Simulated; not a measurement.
# Sr2Ni2O6, PBE +U: a self-consistent calculation at fixed positions

Program: an electronic-structure code (development build), plane waves with its own PAW datasets. The cell is a known structure type with other elements put in, at an estimated volume. It was generated, and needn't be a real material.

## Input

Lengths are in Å, energies in eV and positions fractional. Keys for the starting density, mixing and convergence are left out.

```yaml
crystal:
  lattice:
    - [3.86628825, 0.0, 0.0]
    - [0.0, 3.86628825, 0.0]
    - [0.0, 0.0, 7.76776222]
  atoms:
    - { symbol: Sr, position: [0.0, 0.0, 0.0] }
    - { symbol: Sr, position: [0.0, 0.0, 0.5] }
    - { symbol: Ni, position: [0.5, 0.5, 0.245] }
    - { symbol: Ni, position: [0.5, 0.5, 0.745] }
    - { symbol: O, position: [0.5, 0.5, 0.0095] }
    - { symbol: O, position: [0.5, 0.5, 0.5095] }
    - { symbol: O, position: [0.5, 0.0, 0.2585] }
    - { symbol: O, position: [0.5, 0.0, 0.7585] }
    - { symbol: O, position: [0.0, 0.5, 0.2585] }
    - { symbol: O, position: [0.0, 0.5, 0.7585] }
kpoints:
  mp_grid: { grid: [5, 5, 3], shift: [0.0, 0.0, 0.0] }
magnetization:
  spin_polarized: true
scf:
  occupations: { method: gaussian, width: 0.1404 }
hamiltonian:
  pseudopotentials: { kind: paw }
  xc: pbe
  hubbard:
    projectors: all-electron-ortho-atomic
    sites: [{ species: Ni, l: d, u: 5.01, j: 0.86 }]
    double_counting: amf
basis:
  ecutwfc: 420
```

## Result

- Free energy: -22174.8647 eV per cell, -2217.4865 eV per atom (its zero depends on the PAW datasets)
- Energy extrapolated to zero smearing: -22174.8426 eV per cell
- Valence electrons: 92
- k-points at the start of the run: 12
- Spin: collinear
- Total spin moment of the cell: about 0.0 μB

Electrons near each atom are the smooth valence density's integral over a sphere (radii in Å: Sr 1.40, Ni 1.38, O 0.95). The spheres may overlap, only waves up to 11 Å⁻¹ are summed, and the values aren't ionic charges. The spin moments are the program's own, from other spheres that don't overlap.

| Atom | Electrons | Spin moment, μB |
|---|---|---|
| Sr 1 | 8.02 | -0.01 |
| Sr 2 | 8.02 | -0.01 |
| Ni 3 | 18.44 | -0.94 |
| Ni 4 | 18.44 | -0.94 |
| O 5 | 5.63 | 0.30 |
| O 6 | 5.63 | 0.30 |
| O 7 | 5.61 | 0.31 |
| O 8 | 5.61 | 0.31 |
| O 9 | 5.61 | 0.31 |
| O 10 | 5.61 | 0.31 |

Long-wave Fourier components of the smooth valence density, as the integral over the cell of the density times exp(-iG·r), in electrons:

| h k l | d, Å | Re | Im |
|---|---|---|---|
| 0 0 2 | 3.884 | -27.4 | -0.90 |
| 0 1 0 | 3.866 | -27.5 | 0.00 |
| 1 0 0 | 3.866 | -27.5 | 0.00 |
| 0 1 2 | 2.740 | 25.3 | 2.65 |
| 0 1 -2 | 2.740 | 25.3 | -2.65 |
| 1 0 2 | 2.740 | 25.3 | 2.65 |
| 1 0 -2 | 2.740 | 25.3 | -2.65 |
| 1 1 0 | 2.734 | 25.3 | 0.00 |
| 1 -1 0 | 2.734 | 25.3 | 0.00 |
| 1 1 2 | 2.236 | 3.96 | -3.77 |
| 1 1 -2 | 2.236 | 3.96 | 3.77 |
| 1 -1 2 | 2.236 | 3.96 | -3.77 |
| 1 -1 -2 | 2.236 | 3.96 | 3.77 |
| 0 0 4 | 1.942 | 41.1 | -1.25 |

This state isn't known to be the ground state.
